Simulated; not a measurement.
# Ag9AuLu2, PBEsol: a self-consistent calculation at fixed positions

Program: an electronic-structure code (development build), plane waves with its own PAW datasets. The cell is a crystal's, with a point defect. It was generated, and needn't be a real material.

## Input

Lengths are in Å, energies in eV and positions fractional. Keys for the starting density, mixing and convergence are left out.

```yaml
crystal:
  lattice:
    - [5.698959, -0.06501, 0.150971]
    - [-2.90578, 4.79539, -0.033609]
    - [0.249367, 0.079871, 9.476897]
  atoms:
    - { symbol: Ag, position: [0.316095, 0.653943, 0.666883] }
    - { symbol: Ag, position: [0.71907, 0.346781, 0.135837] }
    - { symbol: Ag, position: [0.101016, 0.806008, 0.979834] }
    - { symbol: Ag, position: [0.323502, 0.118105, 0.43979] }
    - { symbol: Ag, position: [0.145266, 0.324578, 0.971079] }
    - { symbol: Au, position: [0.819647, 0.16213, 0.45919] }
    - { symbol: Ag, position: [0.653645, 0.82537, 0.926318] }
    - { symbol: Ag, position: [0.811138, 0.646518, 0.43067] }
    - { symbol: Ag, position: [0.960253, 0.962149, 0.207101] }
    - { symbol: Ag, position: [0.984129, 0.012366, 0.703586] }
    - { symbol: Lu, position: [0.351214, 0.702455, 0.243005] }
    - { symbol: Lu, position: [0.6372, 0.294654, 0.762864] }
kpoints:
  mp_grid: { grid: [4, 4, 2], shift: [0.0, 0.0, 0.5] }
magnetization:
  spin_polarized: false
scf:
  occupations: { method: fermi_dirac, width: 0.083 }
  lower_state_search: "off"
hamiltonian:
  pseudopotentials: { kind: paw }
  xc: pbesol
basis:
  ecutwfc: 420
```

## Result

- Free energy: -109929.9728 eV per cell, -9160.8311 eV per atom (its zero depends on the PAW datasets)
- Energy extrapolated to zero smearing: -109929.8839 eV per cell
- Valence electrons: 240
- k-points at the start of the run: 16
- Spin: not polarised

Electrons near each atom are the smooth valence density's integral over a sphere (radii in Å: Ag 1.40, Au 1.40, Lu 1.40). The spheres may overlap, only waves up to 11 Å⁻¹ are summed, and the values aren't ionic charges.

| Atom | Electrons |
|---|---|
| Ag 1 | 17.87 |
| Ag 2 | 17.95 |
| Ag 3 | 18.15 |
| Ag 4 | 18.06 |
| Ag 5 | 18.09 |
| Au 6 | 17.79 |
| Ag 7 | 18.14 |
| Ag 8 | 18.10 |
| Ag 9 | 18.18 |
| Ag 10 | 18.06 |
| Lu 11 | 22.65 |
| Lu 12 | 22.61 |

Long-wave Fourier components of the smooth valence density, as its integral over the cell times exp(-iG·r), in electrons:

| h k l | d, Å | Re | Im |
|---|---|---|---|
| 0 0 1 | 9.466 | 6.80 | -3.37 |
| 1 -1 0 | 4.938 | 2.30 | 1.62 |
| 1 0 0 | 4.835 | 14.9 | 11.3 |
| 0 1 0 | 4.761 | 17.2 | 6.12 |
| 0 0 2 | 4.733 | -3.18 | 8.08 |
| 1 -1 1 | 4.445 | -2.93 | 12.6 |
| 1 0 1 | 4.404 | 4.35 | -11.1 |
| 1 -1 -1 | 4.314 | 4.71 | 6.89 |
| 0 1 1 | 4.285 | 7.81 | 9.85 |
| 0 1 -1 | 4.223 | -22.7 | 9.74 |
| 1 0 -1 | 4.214 | 11.4 | 1.28 |
| 1 -1 2 | 3.481 | 17.0 | 3.49 |
| 1 0 2 | 3.478 | 11.7 | -6.39 |
| 0 1 2 | 3.388 | 1.70 | 0.63 |

This state isn't known to be the ground state.
